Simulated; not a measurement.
# Bi2CO5, a composed functional: a self-consistent calculation at fixed positions

Program: an electronic-structure code (development build), plane waves with its own PAW datasets. The cell is strained, with displaced atoms. It was generated, and needn't be a real material.

## Input

Lengths are in Å, energies in eV and positions fractional. Keys for the starting density, mixing and convergence are left out.

```yaml
crystal:
  lattice:
    - [-0.015435, 3.82837, 0.027145]
    - [3.870897, -0.015447, -0.037293]
    - [1.993706, 1.858402, -6.862501]
  atoms:
    - { symbol: Bi, position: [0.999856, 0.978775, 0.004168] }
    - { symbol: Bi, position: [0.678421, 0.677184, 0.639021] }
    - { symbol: C, position: [0.342831, 0.325367, 0.333425] }
    - { symbol: O, position: [0.607987, 0.100263, 0.78949] }
    - { symbol: O, position: [0.09828, 0.605501, 0.787999] }
    - { symbol: O, position: [0.580555, 0.311284, 0.39141] }
    - { symbol: O, position: [0.026778, 0.303739, 0.381667] }
    - { symbol: O, position: [0.447941, 0.453667, 0.115535] }
kpoints:
  mp_grid: { grid: [3, 3, 2], shift: [0, 0, 0] }
magnetization:
  spin_polarized: false
scf:
  occupations: { method: gaussian, width: 0.0286 }
hamiltonian:
  pseudopotentials: { kind: paw }
  xc:
    exchange: pbe
    correlation: pbe
    exx: [{ coeff: 0.346, omega: 0.654 }, { coeff: 0.055 }]
basis:
  ecutwfc: 420
```

## Result

The hybrid ran on the mesh above. Its free energy and density were then corrected to a 5×5×3 mesh, by adding the change that a PBE run showed between the two meshes.

- Free energy: -27879.1335 eV per cell, -3484.8917 eV per atom (its zero depends on the PAW datasets)
- Valence electrons: 64
- k-points at the start of the run: 10
- Spin: not polarised

Electrons near each atom are the smooth valence density's integral over a sphere (radii in Å: Bi 1.40, C 1.06, O 0.95). The spheres may overlap, only waves up to 11 Å⁻¹ are summed, and the values aren't ionic charges.

| Atom | Electrons |
|---|---|
| Bi 1 | 12.40 |
| Bi 2 | 12.80 |
| C 3 | 6.92 |
| O 4 | 5.74 |
| O 5 | 5.75 |
| O 6 | 6.42 |
| O 7 | 6.27 |
| O 8 | 5.75 |

Long-wave Fourier components of the smooth valence density, as the integral over the cell of the density times exp(-iG·r), in electrons:

| h k l | d, Å | Re | Im |
|---|---|---|---|
| 0 0 1 | 6.856 | 1.23 | 6.36 |
| 0 1 1 | 3.744 | -3.99 | 6.18 |
| 0 1 0 | 3.706 | -4.33 | -3.30 |
| 1 0 0 | 3.700 | -0.09 | 6.70 |
| 1 0 1 | 3.674 | 0.23 | -6.28 |
| 0 0 2 | 3.428 | -0.30 | 2.01 |
| 0 1 2 | 2.982 | 23.3 | 2.66 |
| 1 0 -1 | 2.955 | 14.1 | -6.39 |
| 0 1 -1 | 2.926 | 22.6 | -0.18 |
| 1 0 2 | 2.915 | 12.8 | 6.38 |
| 1 -1 0 | 2.732 | 10.5 | -1.03 |
| 1 1 1 | 2.711 | 9.68 | 0.20 |
| 1 -1 -1 | 2.559 | 3.11 | 5.94 |
| 1 1 2 | 2.524 | 3.59 | -5.57 |

This state isn't known to be the ground state.
